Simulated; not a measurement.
# Au2Si2Nd, PBE: a self-consistent calculation at fixed positions

Program: an electronic-structure code (development build), plane waves with its own PAW datasets. The cell is disordered. It was generated, and needn't be a real material.

## Input

Lengths are in Å, energies in eV and positions fractional. Keys for the starting density, mixing and convergence are left out.

```yaml
crystal:
  lattice:
    - [4.22887, -0.168297, 0.432653]
    - [-0.174084, 4.836628, -0.793086]
    - [0.397529, -0.220742, 4.834241]
  atoms:
    - { symbol: Au, position: [0.515682, 0.869233, 0.550136] }
    - { symbol: Au, position: [0.907453, 0.140988, 0.197166] }
    - { symbol: Si, position: [0.99654, 0.603044, 0.507748] }
    - { symbol: Si, position: [0.016305, 0.124759, 0.676094] }
    - { symbol: Nd, position: [0.493654, 0.471604, 0.955452] }
kpoints:
  mp_grid: { grid: [4, 4, 4], shift: [0.0, 0.0, 0.0] }
magnetization:
  spin_polarized: false
scf:
  occupations: { method: fermi_dirac }
  lower_state_search: "off"
hamiltonian:
  pseudopotentials: { kind: paw }
  xc: pbe
basis:
  ecutwfc: 420
```

## Result

- Free energy: -34901.0624 eV per cell, -6980.2125 eV per atom (its zero depends on the PAW datasets)
- Energy extrapolated to zero smearing: -34900.7504 eV per cell
- Valence electrons: 60
- k-points at the start of the run: 36
- Spin: not polarised

Electrons near each atom are the smooth valence density's integral over a sphere (radii in Å: Au 1.40, Si 1.40, Nd 1.40). The spheres may overlap, only waves up to 11 Å⁻¹ are summed, and the values aren't ionic charges.

| Atom | Electrons |
|---|---|
| Au 1 | 18.20 |
| Au 2 | 18.10 |
| Si 3 | 3.62 |
| Si 4 | 3.80 |
| Nd 5 | 11.64 |

Long-wave Fourier components of the smooth valence density, as its integral over the cell times exp(-iG·r), in electrons:

| h k l | d, Å | Re | Im |
|---|---|---|---|
| 0 1 0 | 4.789 | 10.3 | -2.73 |
| 0 0 1 | 4.680 | -3.53 | -4.76 |
| 1 0 0 | 4.175 | -7.26 | 8.93 |
| 0 1 -1 | 3.733 | -1.30 | -8.42 |
| 1 0 1 | 3.417 | 12.9 | -14.1 |
| 1 -1 0 | 3.235 | 0.77 | 21.3 |
| 1 -1 1 | 3.067 | 22.1 | -6.42 |
| 1 1 0 | 3.066 | 8.71 | -10.3 |
| 0 1 1 | 3.060 | -21.3 | -18.6 |
| 1 0 -1 | 2.882 | 0.89 | 14.0 |
| 1 1 -1 | 2.565 | 16.1 | 15.9 |
| 1 1 1 | 2.563 | 14.7 | -3.37 |
| 0 2 0 | 2.395 | 1.95 | 0.96 |
| 1 -1 -1 | 2.383 | 3.74 | -3.32 |

This state isn't known to be the ground state.
